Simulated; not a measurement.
# W5, PBE: a self-consistent calculation at fixed positions

Program: an electronic-structure code (development build), plane waves with its own PAW datasets. The cell is a slab in vacuum. It was generated, and needn't be a real material.

## Input

Lengths are in Å, energies in eV and positions fractional. Keys for the starting density, mixing and convergence are left out.

```yaml
crystal:
  lattice:
    - [2.814235, 0.0, 0.0]
    - [-0.960331, 2.634848, 0.0]
    - [0.0, 0.0, 21.989949]
  atoms:
    - { symbol: W, position: [0.745035, 0.692152, 0.056197] }
    - { symbol: W, position: [0.212929, 0.249815, 0.150817] }
    - { symbol: W, position: [0.819149, 0.801329, 0.255994] }
    - { symbol: W, position: [0.341843, 0.249146, 0.378408] }
    - { symbol: W, position: [0.83426, 0.822593, 0.473422] }
kpoints:
  mp_grid: { grid: [7, 7, 1], shift: [0.0, 0.0, 0.0] }
magnetization:
  spin_polarized: false
scf:
  occupations: { method: fermi_dirac }
  lower_state_search: "off"
hamiltonian:
  pseudopotentials: { kind: paw }
  xc: pbe
basis:
  ecutwfc: 420
```

## Result

- Free energy: -51920.0785 eV per cell, -10384.0157 eV per atom (its zero depends on the PAW datasets)
- Energy extrapolated to zero smearing: -51920.0105 eV per cell
- Valence electrons: 70
- k-points at the start of the run: 25
- Spin: not polarised

Electrons near each atom are the smooth valence density's integral over a sphere (radii in Å: W 1.40). The spheres may overlap, only waves up to 11 Å⁻¹ are summed, and the values aren't ionic charges.

| Atom | Electrons |
|---|---|
| W 1 | 12.47 |
| W 2 | 12.64 |
| W 3 | 12.35 |
| W 4 | 12.48 |
| W 5 | 12.47 |

Long-wave Fourier components of the smooth valence density, as its integral over the cell times exp(-iG·r), in electrons:

| h k l | d, Å | Re | Im |
|---|---|---|---|
| 0 0 1 | 21.990 | -3.09 | -41.6 |
| 0 0 2 | 10.995 | 5.72 | -2.58 |
| 0 0 3 | 7.330 | -7.10 | -17.5 |
| 0 0 4 | 5.497 | 1.49 | 2.00 |
| 0 0 5 | 4.398 | -2.55 | -11.1 |
| 0 0 6 | 3.665 | -2.53 | -1.81 |
| 0 0 7 | 3.141 | -4.45 | -0.96 |
| 0 0 8 | 2.749 | 9.55 | -4.84 |
| 1 0 0 | 2.644 | 3.60 | 5.72 |
| 0 1 0 | 2.635 | 2.55 | 4.60 |
| 1 0 1 | 2.625 | 0.13 | -1.39 |
| 1 0 -1 | 2.625 | -0.19 | 2.45 |
| 0 1 1 | 2.616 | -5.23 | -1.13 |
| 0 1 -1 | 2.616 | -4.21 | 2.26 |

This state isn't known to be the ground state.
